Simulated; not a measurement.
# MnKCs2F6, r2SCAN +U: a self-consistent calculation at fixed positions

Program: an electronic-structure code (development build), plane waves with its own PAW datasets. The cell is a slab in vacuum. It was generated, and needn't be a real material.

## Input

Lengths are in Å, energies in eV and positions fractional. Keys for the starting density, mixing and convergence are left out.

```yaml
crystal:
  lattice:
    - [6.510123, 0.0, 0.0]
    - [3.258497, -5.630933, 0.0]
    - [0.0, 0.0, 17.815803]
  atoms:
    - { symbol: Mn, position: [0.80579, 0.789687, 0.190965] }
    - { symbol: K, position: [0.457611, 0.459768, 0.039748] }
    - { symbol: Cs, position: [0.138786, 0.111498, 0.107333] }
    - { symbol: Cs, position: [0.455329, 0.460633, 0.258365] }
    - { symbol: F, position: [0.945118, 0.916177, 0.245198] }
    - { symbol: F, position: [0.655123, 0.659116, 0.12563] }
    - { symbol: F, position: [0.938748, 0.50544, 0.249125] }
    - { symbol: F, position: [0.645424, 0.076906, 0.122724] }
    - { symbol: F, position: [0.527584, 0.912862, 0.244144] }
    - { symbol: F, position: [0.06214, 0.660609, 0.120863] }
kpoints:
  mp_grid: { grid: [3, 3, 1], shift: [0.0, 0.5, 0.0] }
magnetization:
  spin_polarized: true
scf:
  occupations: { method: fermi_dirac }
hamiltonian:
  pseudopotentials: { kind: paw }
  xc: r2scan
  hubbard:
    projectors: all-electron-ortho-atomic
    sites: [{ species: Mn, l: d, u_eff: 2.24 }]
basis:
  ecutwfc: 500
```

## Result

- Free energy: -21686.1795 eV per cell, -2168.6179 eV per atom (its zero depends on the PAW datasets)
- Energy extrapolated to zero smearing: -21686.1717 eV per cell
- Valence electrons: 84
- k-points at the start of the run: 5
- Spin: collinear
- Total spin moment of the cell: about 4.0 μB

Electrons near each atom are the smooth valence density's integral over a sphere (radii in Å: Mn 1.40, K 1.40, Cs 1.40, F 0.96). The spheres may overlap, only waves up to 11 Å⁻¹ are summed, and the values aren't ionic charges. The spin moments are the program's own, from other spheres that don't overlap.

| Atom | Electrons | Spin moment, μB |
|---|---|---|
| Mn 1 | 15.49 | 3.18 |
| K 2 | 7.81 | 0.00 |
| Cs 3 | 6.66 | 0.00 |
| Cs 4 | 6.67 | 0.00 |
| F 5 | 6.76 | 0.02 |
| F 6 | 6.73 | -0.01 |
| F 7 | 6.75 | 0.09 |
| F 8 | 6.73 | 0.04 |
| F 9 | 6.75 | 0.02 |
| F 10 | 6.75 | 0.01 |

Eigenvalues of the Hubbard occupation matrices (spin up; spin down):

- Mn 1 3d: 0.33 0.98 0.99 0.99 0.99; 0.07 0.07 0.08 0.16 0.20

Long-wave Fourier components of the smooth valence density, as its integral over the cell times exp(-iG·r), in electrons:

| h k l | d, Å | Re | Im |
|---|---|---|---|
| 0 0 1 | 17.816 | 35.5 | -65.9 |
| 0 0 2 | 8.908 | -29.7 | -42.1 |
| 0 0 3 | 5.939 | -23.4 | 6.50 |
| 1 1 0 | 5.638 | -12.4 | 15.2 |
| 1 0 0 | 5.635 | -0.18 | 18.1 |
| 0 1 0 | 5.631 | -1.50 | 20.5 |
| 1 1 1 | 5.375 | 10.2 | 21.2 |
| 1 1 -1 | 5.375 | -13.7 | -8.36 |
| 1 0 1 | 5.372 | 15.1 | 1.38 |
| 1 0 -1 | 5.372 | -20.8 | 8.69 |
| 0 1 1 | 5.369 | 17.8 | 3.78 |
| 0 1 -1 | 5.369 | -22.0 | 7.96 |
| 1 1 2 | 4.764 | 23.5 | 3.65 |
| 1 1 -2 | 4.764 | 8.16 | -15.5 |

This state isn't known to be the ground state.
